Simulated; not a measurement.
# F6CrRb2, PBE +U: a self-consistent calculation at fixed positions

Program: an electronic-structure code (development build), plane waves with its own PAW datasets. The cell is a known structure type with other elements put in, then strained and with its atoms displaced. It was generated, and needn't be a real material.

## Input

Lengths are in Å, energies in eV and positions fractional. Keys for the starting density, mixing and convergence are left out.

```yaml
crystal:
  lattice:
    - [0.344751, 4.586966, 4.526928]
    - [4.692792, 0.16172, 4.709959]
    - [4.547268, 4.624473, 0.307244]
  atoms:
    - { symbol: F, position: [0.806784, 0.187888, 0.18942] }
    - { symbol: F, position: [0.194387, 0.808235, 0.190672] }
    - { symbol: F, position: [0.210011, 0.794715, 0.801926] }
    - { symbol: F, position: [0.812432, 0.185197, 0.812298] }
    - { symbol: F, position: [0.201888, 0.192946, 0.810794] }
    - { symbol: F, position: [0.810667, 0.807325, 0.193496] }
    - { symbol: Cr, position: [0.005809, 0.006037, 0.989136] }
    - { symbol: Rb, position: [0.254484, 0.249013, 0.244726] }
    - { symbol: Rb, position: [0.749764, 0.738861, 0.760041] }
kpoints:
  mp_grid: { grid: [4, 4, 4], shift: [0.0, 0.0, 0.5] }
magnetization:
  spin_polarized: true
scf:
  occupations: { method: fermi_dirac, width: 0.0179 }
hamiltonian:
  pseudopotentials: { kind: paw }
  xc: pbe
  hubbard:
    projectors: all-electron-ortho-atomic
    sites: [{ species: Cr, l: d, u_eff: 6.74 }]
    double_counting: amf
basis:
  ecutwfc: 420
```

## Result

- Free energy: -14771.6259 eV per cell, -1641.2918 eV per atom (its zero depends on the PAW datasets)
- Energy extrapolated to zero smearing: -14771.6259 eV per cell
- Valence electrons: 74
- k-points at the start of the run: 32
- Spin: collinear
- Total spin moment of the cell: about 0.0 μB

Electrons near each atom are the smooth valence density's integral over a sphere (radii in Å: F 0.96, Cr 1.40, Rb 1.40). The spheres may overlap, only waves up to 11 Å⁻¹ are summed, and the values aren't ionic charges. The spin moments are the program's own, from other spheres that don't overlap.

| Atom | Electrons | Spin moment, μB |
|---|---|---|
| F 1 | 6.80 | 0.01 |
| F 2 | 6.77 | 0.00 |
| F 3 | 6.76 | 0.01 |
| F 4 | 6.81 | 0.00 |
| F 5 | 6.79 | -0.01 |
| F 6 | 6.77 | -0.01 |
| Cr 7 | 17.07 | 0.00 |
| Rb 8 | 7.43 | 0.00 |
| Rb 9 | 7.43 | 0.00 |

Eigenvalues of the Hubbard occupation matrices (spin up; spin down):

- Cr 7 3d: 0.17 0.23 0.33 0.33 0.98; 0.17 0.23 0.32 0.33 0.98

Long-wave Fourier components of the smooth valence density, as the integral over the cell of the density times exp(-iG·r), in electrons:

| h k l | d, Å | Re | Im |
|---|---|---|---|
| 1 1 1 | 5.484 | 25.8 | -0.20 |
| 0 1 0 | 5.231 | 25.1 | -0.03 |
| 0 0 1 | 5.002 | 26.1 | 0.75 |
| 1 0 0 | 4.945 | 24.1 | -0.94 |
| 1 0 1 | 4.521 | 15.2 | -0.04 |
| 1 1 0 | 4.444 | 14.7 | -0.70 |
| 0 1 1 | 4.425 | 14.7 | -0.78 |
| 1 2 1 | 3.321 | 13.1 | -0.08 |
| 1 1 2 | 3.231 | 13.2 | -0.55 |
| 2 1 1 | 3.208 | 12.6 | 0.39 |
| 0 1 -1 | 3.132 | 12.8 | -0.55 |
| 1 -1 0 | 3.097 | 12.1 | 0.43 |
| 1 0 -1 | 2.978 | 11.2 | -0.15 |
| 1 2 2 | 2.798 | 6.71 | -1.05 |

This state isn't known to be the ground state.
